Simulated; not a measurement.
# Hg4Co4O12, PBE +U: a self-consistent calculation at fixed positions

Program: an electronic-structure code (development build), plane waves with its own PAW datasets. The cell is a known structure type with other elements put in, at an estimated volume. It was generated, and needn't be a real material.

## Input

Lengths are in Å, energies in eV and positions fractional. Keys for the starting density, mixing and convergence are left out.

```yaml
crystal:
  lattice:
    - [2.71710542, 1.56872427, 4.506893]
    - [-2.71710642, 4.70617281, 0.0]
    - [8.15131827, -1.56872427, -4.506893]
  atoms:
    - { symbol: Hg, position: [0.0, 0.0, 0.0] }
    - { symbol: Hg, position: [0.5, 0.0, 0.5] }
    - { symbol: Hg, position: [0.0, 0.5, 0.5] }
    - { symbol: Hg, position: [0.5, 0.5, 0.0] }
    - { symbol: Co, position: [0.44134, 0.77933, 0.77933], spin: 3.0 }
    - { symbol: Co, position: [0.94134, 0.77933, 0.27933], spin: 3.0 }
    - { symbol: Co, position: [0.44134, 0.27933, 0.27933], spin: -3.0 }
    - { symbol: Co, position: [0.94134, 0.27933, 0.77933], spin: -3.0 }
    - { symbol: O, position: [0.12897, 0.06504, 0.27129] }
    - { symbol: O, position: [0.62897, 0.06504, 0.77129] }
    - { symbol: O, position: [0.39632, 0.47754, 0.53864] }
    - { symbol: O, position: [0.89632, 0.47754, 0.03864] }
    - { symbol: O, position: [0.19007, 0.59974, 0.33239] }
    - { symbol: O, position: [0.69007, 0.59974, 0.83239] }
    - { symbol: O, position: [0.39632, 0.09974, 0.03864] }
    - { symbol: O, position: [0.89632, 0.09974, 0.53864] }
    - { symbol: O, position: [0.19007, 0.56504, 0.83239] }
    - { symbol: O, position: [0.69007, 0.56504, 0.33239] }
    - { symbol: O, position: [0.12897, 0.97754, 0.77129] }
    - { symbol: O, position: [0.62897, 0.97754, 0.27129] }
kpoints:
  mp_grid: { grid: [4, 4, 3], shift: [0.5, 0.0, 0.0] }
magnetization:
  spin_polarized: true
scf:
  occupations: { method: fermi_dirac }
hamiltonian:
  pseudopotentials: { kind: paw }
  xc: pbe
  hubbard:
    projectors: all-electron-ortho-atomic
    sites: [{ species: Co, l: d, u_eff: 5.09 }]
basis:
  ecutwfc: 420
```

## Result

- Free energy: -82532.8750 eV per cell, -4126.6437 eV per atom (its zero depends on the PAW datasets)
- Energy extrapolated to zero smearing: -82532.6874 eV per cell
- Valence electrons: 220
- k-points at the start of the run: 24
- Spin: collinear

Electrons near each atom are the smooth valence density's integral over a sphere (radii in Å: Hg 1.40, Co 1.39, O 0.95). The spheres may overlap, only waves up to 11 Å⁻¹ are summed, and the values aren't ionic charges. The spin moments are the program's own, from other spheres that don't overlap.

| Atom | Electrons | Spin moment, μB |
|---|---|---|
| Hg 1 | 18.51 | 0.12 |
| Hg 2 | 18.51 | 0.12 |
| Hg 3 | 18.51 | 0.12 |
| Hg 4 | 18.51 | 0.12 |
| Co 5 | 17.24 | -2.03 |
| Co 6 | 17.24 | -2.03 |
| Co 7 | 17.24 | -2.03 |
| Co 8 | 17.24 | -2.03 |
| O 9 | 5.58 | 0.34 |
| O 10 | 5.58 | 0.34 |
| O 11 | 5.58 | 0.34 |
| O 12 | 5.58 | 0.34 |
| O 13 | 5.58 | 0.34 |
| O 14 | 5.58 | 0.34 |
| O 15 | 5.58 | 0.34 |
| O 16 | 5.58 | 0.34 |
| O 17 | 5.58 | 0.34 |
| O 18 | 5.58 | 0.34 |
| O 19 | 5.58 | 0.34 |
| O 20 | 5.58 | 0.34 |

Long-wave Fourier components of the smooth valence density, as its integral over the cell times exp(-iG·r), in electrons:

| h k l | d, Å | Re | Im |
|---|---|---|---|
| 1 1 -1 | 3.862 | -4.17 | -33.0 |
| 1 -1 1 | 3.862 | -4.17 | -33.0 |
| 0 0 2 | 3.862 | -4.17 | 33.0 |
| 1 -1 -1 | 2.745 | 72.7 | 19.9 |
| 1 1 -3 | 2.745 | 72.7 | 19.9 |
| 2 0 0 | 2.745 | 72.7 | 19.9 |
| 0 2 -2 | 2.717 | 74.1 | 0.00 |
| 1 1 1 | 2.717 | 74.1 | 0.00 |
| 1 -1 3 | 2.717 | 74.1 | 0.00 |
| 1 2 -3 | 2.327 | -16.1 | 12.8 |
| 1 -2 1 | 2.327 | 16.1 | -12.8 |
| 0 1 2 | 2.327 | -16.1 | -12.8 |
| 2 1 0 | 2.327 | 16.1 | -12.8 |
| 0 1 -4 | 2.327 | 16.1 | -12.8 |

This state isn't known to be the ground state.
